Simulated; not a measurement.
# As4Ti4, PBE: a self-consistent calculation at fixed positions

Program: an electronic-structure code (development build), plane waves with its own PAW datasets. The cell is strained, with displaced atoms. It was generated, and needn't be a real material.

## Input

Lengths are in Å, energies in eV and positions fractional. Keys for the starting density, mixing and convergence are left out.

```yaml
crystal:
  lattice:
    - [1.825368, 3.118563, -0.00965]
    - [-1.852903, 3.134461, 0.007456]
    - [-0.057647, -0.004269, 12.170191]
  atoms:
    - { symbol: As, position: [0.0625, 0.01474, 0.00526] }
    - { symbol: As, position: [0.001633, 0.003373, 0.500081] }
    - { symbol: As, position: [0.388435, 0.28452, 0.753636] }
    - { symbol: As, position: [0.633698, 0.662552, 0.250183] }
    - { symbol: Ti, position: [0.307889, 0.319961, 0.112483] }
    - { symbol: Ti, position: [0.639289, 0.625778, 0.6245] }
    - { symbol: Ti, position: [0.358871, 0.280518, 0.372369] }
    - { symbol: Ti, position: [0.697295, 0.62279, 0.879667] }
kpoints:
  mp_grid: { grid: [6, 6, 2], shift: [0.0, 0.0, 0.5] }
magnetization:
  spin_polarized: false
scf:
  occupations: { method: fermi_dirac, width: 0.1345 }
  lower_state_search: "off"
hamiltonian:
  pseudopotentials: { kind: paw }
  xc: pbe
basis:
  ecutwfc: 420
```

## Result

- Free energy: -29429.3476 eV per cell, -3678.6685 eV per atom (its zero depends on the PAW datasets)
- Energy extrapolated to zero smearing: -29429.1933 eV per cell
- Valence electrons: 108
- k-points at the start of the run: 36
- Spin: not polarised

Electrons near each atom are the smooth valence density's integral over a sphere (radii in Å: As 1.40, Ti 1.40). The spheres may overlap, only waves up to 11 Å⁻¹ are summed, and the values aren't ionic charges.

| Atom | Electrons |
|---|---|
| As 1 | 14.63 |
| As 2 | 14.40 |
| As 3 | 14.37 |
| As 4 | 14.32 |
| Ti 5 | 11.18 |
| Ti 6 | 10.98 |
| Ti 7 | 10.99 |
| Ti 8 | 10.99 |

Long-wave Fourier components of the smooth valence density, as its integral over the cell times exp(-iG·r), in electrons:

| h k l | d, Å | Re | Im |
|---|---|---|---|
| 0 0 1 | 12.170 | 1.28 | -0.21 |
| 0 0 2 | 6.085 | 1.89 | -0.15 |
| 0 0 3 | 4.057 | 1.63 | -1.53 |
| 0 1 0 | 3.182 | -2.32 | -6.19 |
| 1 0 0 | 3.158 | -9.69 | -3.07 |
| 1 1 0 | 3.126 | -2.20 | -9.06 |
| 0 1 1 | 3.085 | 0.13 | -2.52 |
| 0 1 -1 | 3.073 | -3.52 | 0.48 |
| 1 0 -1 | 3.063 | 5.33 | -2.98 |
| 1 0 1 | 3.051 | -1.42 | -5.45 |
| 0 0 4 | 3.042 | 11.7 | -4.40 |
| 1 1 -1 | 3.029 | -2.04 | -5.78 |
| 1 1 1 | 3.027 | -5.39 | -1.77 |
| 0 1 2 | 2.829 | 26.7 | 0.37 |

This state isn't known to be the ground state.
